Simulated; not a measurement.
# Ir2B2, LDA with spin-orbit coupling: a self-consistent calculation at fixed positions

Program: an electronic-structure code (development build), plane waves with its own PAW datasets. The cell is a known structure type with other elements put in, at an estimated volume. It was generated, and needn't be a real material.

## Input

Lengths are in Å, energies in eV and positions fractional. Keys for the starting density, mixing and convergence are left out.

```yaml
crystal:
  lattice:
    - [6.729412, 0.0, 0.0]
    - [0.0, 3.364706, 0.0]
    - [0.0, 0.0, 3.364706]
  atoms:
    - { symbol: Ir, position: [0.0, 0.0, 0.0], spin: 1, spin_axis: [0.0, 0.0, 1.0] }
    - { symbol: Ir, position: [0.5, 0.0, 0.0], spin: 1, spin_axis: [0.0, 0.0, 1.0] }
    - { symbol: B, position: [0.25, 0.5, 0.5] }
    - { symbol: B, position: [0.75, 0.5, 0.5] }
kpoints:
  mp_grid: { grid: [3, 5, 5], shift: [0.5, 0.5, 0.5] }
magnetization:
  noncollinear: true
  spin_orbit: true
scf:
  occupations: { method: fermi_dirac }
hamiltonian:
  pseudopotentials: { kind: paw_fr }
  xc: lda
basis:
  ecutwfc: 420
```

## Result

- Free energy: -23675.8594 eV per cell, -5918.9649 eV per atom (its zero depends on the PAW datasets)
- Energy extrapolated to zero smearing: -23675.8163 eV per cell
- Valence electrons: 40
- k-points at the start of the run: 18
- Spin: spinor wavefunctions, with every site's spin moment under 0.01 μB

Electrons near each atom are the smooth valence density's integral over a sphere (radii in Å: Ir 1.40, B 1.15). The spheres may overlap, only waves up to 11 Å⁻¹ are summed, and the values aren't ionic charges.

| Atom | Electrons |
|---|---|
| Ir 1 | 15.29 |
| Ir 2 | 15.29 |
| B 3 | 1.92 |
| B 4 | 1.92 |

Long-wave Fourier components of the smooth valence density, as its integral over the cell times exp(-iG·r), in electrons:

| h k l | d, Å | Re | Im |
|---|---|---|---|
| 0 0 1 | 3.365 | 19.0 | 0.00 |
| 0 1 0 | 3.365 | 19.0 | 0.00 |
| 2 0 0 | 3.365 | 19.0 | 0.00 |
| 0 1 1 | 2.379 | 16.2 | 0.00 |
| 0 1 -1 | 2.379 | 16.2 | 0.00 |
| 2 0 1 | 2.379 | 16.2 | 0.00 |
| 2 0 -1 | 2.379 | 16.2 | 0.00 |
| 2 1 0 | 2.379 | 16.2 | 0.00 |
| 2 -1 0 | 2.379 | 16.2 | 0.00 |
| 2 1 1 | 1.943 | 10.3 | 0.00 |
| 2 1 -1 | 1.943 | 10.3 | 0.00 |
| 2 -1 1 | 1.943 | 10.3 | 0.00 |
| 2 -1 -1 | 1.943 | 10.3 | 0.00 |
| 0 0 2 | 1.682 | 8.18 | 0.00 |

This state isn't known to be the ground state.
